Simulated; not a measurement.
# SO6H6, r2SCAN: a self-consistent calculation at fixed positions

Program: an electronic-structure code (development build), plane waves with its own PAW datasets. The system is an isolated atom, molecule or cluster in a periodic box.

## Input

Lengths are in Å, energies in eV and positions fractional. Keys for the starting density, mixing and convergence are left out.

```yaml
crystal:
  lattice:
    - [11.987327, 0.0, 0.0]
    - [0.0, 11.987327, 0.0]
    - [0.0, 0.0, 11.987327]
  atoms:
    - { symbol: S, position: [0.5, 0.5, 0.5] }
    - { symbol: O, position: [0.636891287, 0.5, 0.5] }
    - { symbol: H, position: [0.671094074, 0.5, 0.57341086] }
    - { symbol: O, position: [0.5, 0.636891287, 0.5] }
    - { symbol: H, position: [0.5, 0.671094074, 0.57341086] }
    - { symbol: O, position: [0.363108713, 0.5, 0.5] }
    - { symbol: H, position: [0.328905926, 0.5, 0.57341086] }
    - { symbol: O, position: [0.5, 0.363108713, 0.5] }
    - { symbol: H, position: [0.5, 0.328905926, 0.57341086] }
    - { symbol: O, position: [0.5, 0.5, 0.636891287] }
    - { symbol: H, position: [0.5, 0.57341086, 0.671094074] }
    - { symbol: O, position: [0.5, 0.5, 0.363108713] }
    - { symbol: H, position: [0.5, 0.57341086, 0.328905926] }
kpoints:
  mp_grid: { grid: [1, 1, 1], shift: [0.0, 0.0, 0.0] }
magnetization:
  spin_polarized: false
scf:
  occupations: { method: cold, width: 0.0768 }
  lower_state_search: "off"
hamiltonian:
  pseudopotentials: { kind: paw }
  xc: r2scan
basis:
  ecutwfc: 500
```

## Result

- Free energy: -4406.5029 eV per cell, -338.9618 eV per atom (its zero depends on the PAW datasets)
- Energy extrapolated to zero smearing: -4406.5029 eV per cell
- Valence electrons: 48
- k-points at the start of the run: 1
- Spin: not polarised

Electrons near each atom are the smooth valence density's integral over a sphere (radii in Å: S 1.32, O 0.95, H 0.66). The spheres may overlap, only waves up to 11 Å⁻¹ are summed, and the values aren't ionic charges.

| Atom | Electrons |
|---|---|
| S 1 | 9.04 |
| O 2 | 6.00 |
| H 3 | 1.04 |
| O 4 | 6.01 |
| H 5 | 1.05 |
| O 6 | 6.00 |
| H 7 | 1.04 |
| O 8 | 5.99 |
| H 9 | 1.03 |
| O 10 | 6.03 |
| H 11 | 1.05 |
| O 12 | 5.98 |
| H 13 | 1.03 |

Long-wave Fourier components of the smooth valence density, as its integral over the cell times exp(-iG·r), in electrons:

| h k l | d, Å | Re | Im |
|---|---|---|---|
| 0 0 1 | 11.987 | -41.4 | 1.24 |
| 0 1 0 | 11.987 | -41.4 | 0.62 |
| 1 0 0 | 11.987 | -41.5 | 0.00 |
| 0 1 1 | 8.476 | 35.2 | -1.28 |
| 0 1 -1 | 8.476 | 35.3 | 0.60 |
| 1 0 1 | 8.476 | 35.3 | -0.95 |
| 1 0 -1 | 8.476 | 35.3 | 0.95 |
| 1 1 0 | 8.476 | 35.3 | -0.60 |
| 1 -1 0 | 8.476 | 35.3 | 0.60 |
| 1 1 1 | 6.921 | -29.5 | 0.99 |
| 1 1 -1 | 6.921 | -29.5 | -0.33 |
| 1 -1 1 | 6.921 | -29.5 | 0.33 |
| 1 -1 -1 | 6.921 | -29.5 | -0.99 |
| 0 0 2 | 5.994 | 26.8 | -2.02 |

This state isn't known to be the ground state.
